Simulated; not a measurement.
# Nb4O5FK, r2SCAN: a self-consistent calculation at fixed positions

Program: an electronic-structure code (development build), plane waves with its own PAW datasets. The cell is a slab in vacuum. It was generated, and needn't be a real material.

## Input

Lengths are in Å, energies in eV and positions fractional. Keys for the starting density, mixing and convergence are left out.

```yaml
crystal:
  lattice:
    - [4.276469, 0.0, 0.0]
    - [0.123008, 8.397156, 0.0]
    - [0.0, 0.0, 13.66848]
  atoms:
    - { symbol: Nb, position: [0.973972, 0.998642, 0.244985] }
    - { symbol: Nb, position: [0.485741, 0.006809, 0.080115] }
    - { symbol: O, position: [0.971765, 0.996651, 0.08309] }
    - { symbol: Nb, position: [0.452262, 0.246519, 0.236125] }
    - { symbol: Nb, position: [0.483825, 0.755849, 0.237948] }
    - { symbol: F, position: [0.501454, 0.489606, 0.223966] }
    - { symbol: O, position: [0.504658, 0.24767, 0.081865] }
    - { symbol: O, position: [0.979415, 0.262656, 0.225722] }
    - { symbol: O, position: [0.511434, 0.730991, 0.076861] }
    - { symbol: O, position: [0.960944, 0.757393, 0.232366] }
    - { symbol: K, position: [0.015478, 0.495794, 0.077847] }
kpoints:
  mp_grid: { grid: [4, 2, 1], shift: [0.5, 0.0, 0.0] }
magnetization:
  spin_polarized: false
scf:
  occupations: { method: fermi_dirac }
  lower_state_search: "off"
hamiltonian:
  pseudopotentials: { kind: paw }
  xc: r2scan
basis:
  ecutwfc: 500
```

## Result

- Free energy: -23452.9145 eV per cell, -2132.0831 eV per atom (its zero depends on the PAW datasets)
- Energy extrapolated to zero smearing: -23452.8403 eV per cell
- Valence electrons: 98
- k-points at the start of the run: 4
- Spin: not polarised

Electrons near each atom are the smooth valence density's integral over a sphere (radii in Å: Nb 1.40, O 0.95, F 0.96, K 1.40). The spheres may overlap, only waves up to 11 Å⁻¹ are summed, and the values aren't ionic charges.

| Atom | Electrons |
|---|---|
| Nb 1 | 11.33 |
| Nb 2 | 11.27 |
| O 3 | 5.67 |
| Nb 4 | 11.32 |
| Nb 5 | 11.20 |
| F 6 | 6.76 |
| O 7 | 5.65 |
| O 8 | 5.69 |
| O 9 | 5.53 |
| O 10 | 5.74 |
| K 11 | 7.81 |

Long-wave Fourier components of the smooth valence density, as the integral over the cell of the density times exp(-iG·r), in electrons:

| h k l | d, Å | Re | Im |
|---|---|---|---|
| 0 0 1 | 13.668 | 39.4 | -74.8 |
| 0 1 0 | 8.397 | 14.4 | -0.92 |
| 0 1 1 | 7.155 | 5.76 | -10.5 |
| 0 1 -1 | 7.155 | 7.26 | 8.92 |
| 0 0 2 | 6.834 | -31.2 | -40.4 |
| 0 1 2 | 5.301 | -2.28 | -5.23 |
| 0 1 -2 | 5.301 | 0.56 | 5.64 |
| 0 0 3 | 4.556 | -10.8 | 10.9 |
| 1 0 0 | 4.276 | -12.6 | -0.04 |
| 0 2 0 | 4.199 | -2.75 | 0.91 |
| 1 0 1 | 4.081 | -7.58 | 8.27 |
| 1 0 -1 | 4.081 | -7.51 | -8.14 |
| 0 2 1 | 4.013 | 8.37 | 6.37 |
| 0 2 -1 | 4.013 | 4.93 | -8.47 |

This state isn't known to be the ground state.
